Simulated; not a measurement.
# Fe4Rh4As4, a composed functional: a self-consistent calculation at fixed positions

Program: an electronic-structure code (development build), plane waves with its own PAW datasets. The cell is a known structure type with other elements put in, at an estimated volume. It was generated, and needn't be a real material.

## Input

Lengths are in Å, energies in eV and positions fractional. Keys for the starting density, mixing and convergence are left out.

```yaml
crystal:
  lattice:
    - [6.01041, 0.0, 0.0]
    - [0.0, 3.804494, 0.0]
    - [0.0, 0.0, 7.138758]
  atoms:
    - { symbol: Fe, position: [0.86, 0.25, 0.06] }
    - { symbol: Fe, position: [0.64, 0.75, 0.56] }
    - { symbol: Fe, position: [0.36, 0.25, 0.44] }
    - { symbol: Fe, position: [0.14, 0.75, 0.94] }
    - { symbol: Rh, position: [0.97, 0.25, 0.677] }
    - { symbol: Rh, position: [0.53, 0.75, 0.177] }
    - { symbol: Rh, position: [0.47, 0.25, 0.823] }
    - { symbol: Rh, position: [0.03, 0.75, 0.323] }
    - { symbol: As, position: [0.247, 0.25, 0.121] }
    - { symbol: As, position: [0.253, 0.75, 0.621] }
    - { symbol: As, position: [0.747, 0.25, 0.379] }
    - { symbol: As, position: [0.753, 0.75, 0.879] }
kpoints:
  mp_grid: { grid: [3, 5, 3], shift: [0.0, 0.0, 0.0] }
magnetization:
  spin_polarized: false
scf:
  occupations: { method: fermi_dirac }
  lower_state_search: "off"
hamiltonian:
  pseudopotentials: { kind: paw }
  xc: { exchange: rpbe, correlation: lda }
basis:
  ecutwfc: 420
```

## Result

- Free energy: -63489.7792 eV per cell, -5290.8149 eV per atom (its zero depends on the PAW datasets)
- Energy extrapolated to zero smearing: -63489.5283 eV per cell
- Valence electrons: 192
- k-points at the start of the run: 12
- Spin: not polarised

Electrons near each atom are the smooth valence density's integral over a sphere (radii in Å: Fe 1.40, Rh 1.40, As 1.40). The spheres may overlap, only waves up to 11 Å⁻¹ are summed, and the values aren't ionic charges.

| Atom | Electrons |
|---|---|
| Fe 1 | 16.07 |
| Fe 2 | 16.07 |
| Fe 3 | 16.07 |
| Fe 4 | 16.07 |
| Rh 5 | 16.34 |
| Rh 6 | 16.34 |
| Rh 7 | 16.34 |
| Rh 8 | 16.34 |
| As 9 | 14.61 |
| As 10 | 14.61 |
| As 11 | 14.61 |
| As 12 | 14.61 |

Long-wave Fourier components of the smooth valence density, as the integral over the cell of the density times exp(-iG·r), in electrons:

| h k l | d, Å | Re | Im |
|---|---|---|---|
| 1 0 1 | 4.598 | 9.23 | 0.00 |
| 1 0 -1 | 4.598 | 9.23 | 0.00 |
| 0 0 2 | 3.569 | 9.28 | 0.00 |
| 0 1 1 | 3.357 | -5.65 | 0.00 |
| 0 1 -1 | 3.357 | 5.65 | 0.00 |
| 1 0 2 | 3.069 | -9.58 | 0.00 |
| 1 0 -2 | 3.069 | 9.58 | 0.00 |
| 2 0 0 | 3.005 | -8.61 | 0.00 |
| 1 1 1 | 2.931 | 0.32 | 0.00 |
| 1 1 -1 | 2.931 | 0.32 | 0.00 |
| 1 -1 1 | 2.931 | -0.32 | 0.00 |
| 1 -1 -1 | 2.931 | -0.32 | 0.00 |
| 2 0 1 | 2.770 | 1.62 | 0.00 |
| 2 0 -1 | 2.770 | -1.62 | 0.00 |

This state isn't known to be the ground state. Spin polarisation was switched off, and a magnetic state may lie much lower.
